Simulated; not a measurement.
# HfRuDy2O5, a composed functional: a self-consistent calculation at fixed positions

Program: an electronic-structure code (development build), plane waves with its own PAW datasets. The cell is a known structure type with other elements put in, then strained and with its atoms displaced. It was generated, and needn't be a real material.

## Input

Lengths are in Å, energies in eV and positions fractional. Keys for the starting density, mixing and convergence are left out.

```yaml
crystal:
  lattice:
    - [-0.092051, 5.869019, -0.035324]
    - [3.768428, -0.060119, 0.018229]
    - [1.810765, 2.939157, -5.446556]
  atoms:
    - { symbol: Hf, position: [0.004899, 5.2e-05, 0.999477] }
    - { symbol: Ru, position: [0.492632, 0.495442, 0.001417] }
    - { symbol: Dy, position: [0.70281, 0.20849, 0.595277] }
    - { symbol: Dy, position: [0.30094, 0.793313, 0.40519] }
    - { symbol: O, position: [0.110998, 0.350975, 0.29629] }
    - { symbol: O, position: [0.586749, 0.343294, 0.301364] }
    - { symbol: O, position: [0.887099, 0.66117, 0.695979] }
    - { symbol: O, position: [0.403432, 0.644565, 0.704362] }
    - { symbol: O, position: [0.495961, 0.996916, 0.000879] }
kpoints:
  mp_grid: { grid: [4, 5, 4], shift: [0.5, 0.5, 0.0] }
magnetization:
  spin_polarized: false
scf:
  occupations: { method: gaussian, width: 0.1375 }
  lower_state_search: "off"
hamiltonian:
  pseudopotentials: { kind: paw }
  xc: { exchange: { b88: 0.17, rpbe: 0.83 }, correlation: pbesol }
basis:
  ecutwfc: 420
```

## Result

- Free energy: -45760.9389 eV per cell, -5084.5488 eV per atom (its zero depends on the PAW datasets)
- Energy extrapolated to zero smearing: -45760.6791 eV per cell
- Valence electrons: 112
- k-points at the start of the run: 40
- Spin: not polarised

Electrons near each atom are the smooth valence density's integral over a sphere (radii in Å: Hf 1.40, Ru 1.40, Dy 1.40, O 0.95). The spheres may overlap, only waves up to 11 Å⁻¹ are summed, and the values aren't ionic charges.

| Atom | Electrons |
|---|---|
| Hf 1 | 23.50 |
| Ru 2 | 15.84 |
| Dy 3 | 18.20 |
| Dy 4 | 18.21 |
| O 5 | 5.66 |
| O 6 | 5.64 |
| O 7 | 5.65 |
| O 8 | 5.64 |
| O 9 | 5.92 |

Long-wave Fourier components of the smooth valence density, as its integral over the cell times exp(-iG·r), in electrons:

| h k l | d, Å | Re | Im |
|---|---|---|---|
| 0 0 1 | 5.438 | 6.47 | -0.06 |
| 1 0 1 | 5.190 | -6.99 | -1.26 |
| 1 0 0 | 5.137 | -7.52 | -1.54 |
| 0 1 0 | 3.570 | 9.08 | -0.28 |
| 0 1 1 | 3.549 | 10.2 | -0.20 |
| 1 -1 0 | 3.216 | -1.69 | -0.21 |
| 1 1 1 | 3.125 | -2.14 | 0.48 |
| 1 0 2 | 3.101 | 24.6 | -1.23 |
| 1 0 -1 | 3.067 | 24.5 | -1.69 |
| 2 0 1 | 2.933 | 38.4 | -1.35 |
| 1 -1 1 | 2.786 | 41.1 | 0.22 |
| 1 -1 -1 | 2.750 | 39.6 | -0.54 |
| 0 0 2 | 2.719 | 24.0 | -0.20 |
| 1 1 0 | 2.711 | 40.1 | 0.42 |

This state isn't known to be the ground state.
